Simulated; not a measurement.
# In4Sr2As4, a composed functional: a self-consistent calculation at fixed positions

Program: an electronic-structure code (development build), plane waves with its own PAW datasets. The cell matches entry 7707646 of the Crystallography Open Database, at 1.027 times its volume per atom.

## Input

Lengths are in Å, energies in eV and positions fractional. Keys for the starting density, mixing and convergence are left out.

```yaml
crystal:
  lattice:
    - [2.129964, 3.689204, 0.0]
    - [-2.129964, 3.689204, 0.0]
    - [0.0, 0.0, 18.271825]
  atoms:
    - { symbol: In, position: [0.33333, 0.33334, 0.1736] }
    - { symbol: In, position: [0.66667, 0.66666, 0.6736] }
    - { symbol: In, position: [0.33333, 0.33334, 0.3264] }
    - { symbol: In, position: [0.66667, 0.66666, 0.8264] }
    - { symbol: Sr, position: [0.0, 0.0, 0.0] }
    - { symbol: Sr, position: [0.0, 0.0, 0.5] }
    - { symbol: As, position: [0.33333, 0.33334, 0.60916] }
    - { symbol: As, position: [0.66667, 0.66666, 0.10916] }
    - { symbol: As, position: [0.33333, 0.33334, 0.89084] }
    - { symbol: As, position: [0.66667, 0.66666, 0.39084] }
kpoints:
  mp_grid: { grid: [5, 5, 1], shift: [0.0, 0.0, 0.5] }
magnetization:
  spin_polarized: false
scf:
  occupations: { method: fermi_dirac }
  lower_state_search: "off"
hamiltonian:
  pseudopotentials: { kind: paw }
  xc: { exchange: r2scan, correlation: pbesol }
basis:
  ecutwfc: 500
```

## Result

- Free energy: -49096.4263 eV per cell, -4909.6426 eV per atom (its zero depends on the PAW datasets)
- Energy extrapolated to zero smearing: -49096.4263 eV per cell
- Valence electrons: 132
- k-points at the start of the run: 5
- Spin: not polarised

Electrons near each atom are the smooth valence density's integral over a sphere (radii in Å: In 1.40, Sr 1.40, As 1.40). The spheres may overlap, only waves up to 11 Å⁻¹ are summed, and the values aren't ionic charges.

| Atom | Electrons |
|---|---|
| In 1 | 11.41 |
| In 2 | 11.41 |
| In 3 | 11.41 |
| In 4 | 11.41 |
| Sr 5 | 8.02 |
| Sr 6 | 8.02 |
| As 7 | 14.20 |
| As 8 | 14.20 |
| As 9 | 14.20 |
| As 10 | 14.20 |

Long-wave Fourier components of the smooth valence density, as its integral over the cell times exp(-iG·r), in electrons:

| h k l | d, Å | Re | Im |
|---|---|---|---|
| 0 0 2 | 9.136 | 1.41 | 0.00 |
| 0 0 4 | 4.568 | -46.0 | 0.00 |
| 1 1 0 | 3.689 | -29.3 | 0.00 |
| 0 1 0 | 3.689 | -29.3 | 0.00 |
| 1 0 0 | 3.689 | -29.3 | 0.00 |
| 1 1 1 | 3.616 | 1.91 | 0.00 |
| 1 1 -1 | 3.616 | -1.91 | 0.00 |
| 0 1 1 | 3.616 | -1.91 | 0.00 |
| 0 1 -1 | 3.616 | 1.91 | 0.00 |
| 1 0 1 | 3.616 | -1.91 | 0.00 |
| 1 0 -1 | 3.616 | 1.91 | 0.00 |
| 1 1 2 | 3.421 | 15.9 | 0.00 |
| 1 1 -2 | 3.421 | 15.9 | 0.00 |
| 0 1 2 | 3.421 | 15.9 | 0.00 |

This state isn't known to be the ground state.
